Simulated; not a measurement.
# Rb2I6Pt, r2SCAN: a self-consistent calculation at fixed positions

Program: an electronic-structure code (development build), plane waves with its own PAW datasets. The cell is disordered. It was generated, and needn't be a real material. It carries a charge of +1 e.

## Input

Lengths are in Å, energies in eV and positions fractional. Keys for the starting density, mixing and convergence are left out.

```yaml
crystal:
  lattice:
    - [7.293521, 0.944216, -0.547498]
    - [1.114383, 6.378446, 4.596305]
    - [0.228547, -1.997813, 6.430738]
  atoms:
    - { symbol: Rb, position: [0.913422, 0.417484, 0.374033] }
    - { symbol: Rb, position: [0.771505, 0.961817, 0.302133] }
    - { symbol: I, position: [0.287003, 0.019513, 0.413797] }
    - { symbol: I, position: [0.698111, 0.625909, 0.80133] }
    - { symbol: I, position: [0.434055, 0.346954, 0.893918] }
    - { symbol: I, position: [0.351013, 0.581112, 0.336574] }
    - { symbol: I, position: [0.112794, 0.692384, 0.860176] }
    - { symbol: I, position: [0.411398, 0.931069, 0.907699] }
    - { symbol: Pt, position: [0.060208, 0.212997, 0.950629] }
kpoints:
  mp_grid: { grid: [3, 3, 3], shift: [0.5, 0.0, 0.0] }
magnetization:
  spin_polarized: false
scf:
  occupations: { method: fermi_dirac, width: 0.0273 }
  lower_state_search: "off"
hamiltonian:
  pseudopotentials: { kind: paw }
  xc: r2scan
total_charge: 1
basis:
  ecutwfc: 500
```

## Result

- Free energy: -64266.7982 eV per cell, -7140.7554 eV per atom (its zero depends on the PAW datasets)
- Energy extrapolated to zero smearing: -64266.7863 eV per cell
- Valence electrons: 137
- k-points at the start of the run: 14
- Spin: not polarised

Electrons near each atom are the smooth valence density's integral over a sphere (radii in Å: Rb 1.40, I 1.40, Pt 1.40). The spheres may overlap, only waves up to 11 Å⁻¹ are summed, and the values aren't ionic charges.

| Atom | Electrons |
|---|---|
| Rb 1 | 7.43 |
| Rb 2 | 7.43 |
| I 3 | 14.97 |
| I 4 | 14.96 |
| I 5 | 14.92 |
| I 6 | 14.98 |
| I 7 | 14.95 |
| I 8 | 14.90 |
| Pt 9 | 16.55 |

Long-wave Fourier components of the smooth valence density, as the integral over the cell of the density times exp(-iG·r), in electrons:

| h k l | d, Å | Re | Im |
|---|---|---|---|
| 0 1 0 | 7.314 | -4.75 | 6.76 |
| 1 0 0 | 7.147 | -10.2 | -31.8 |
| 0 0 1 | 6.314 | 25.5 | 15.2 |
| 0 1 1 | 5.875 | -9.68 | -16.2 |
| 1 1 0 | 5.846 | -4.90 | -19.4 |
| 1 0 -1 | 5.127 | 6.24 | -2.16 |
| 1 1 1 | 4.655 | -0.90 | -9.19 |
| 1 -1 0 | 4.598 | 3.17 | -3.52 |
| 1 -1 -1 | 4.430 | -15.5 | -4.84 |
| 1 0 1 | 4.416 | -2.72 | -5.72 |
| 0 1 -1 | 4.132 | 4.22 | 1.37 |
| 1 1 -1 | 3.999 | -8.63 | 11.0 |
| 0 2 1 | 3.773 | -27.4 | -20.8 |
| 0 2 0 | 3.657 | 8.03 | -11.3 |

This state isn't known to be the ground state.
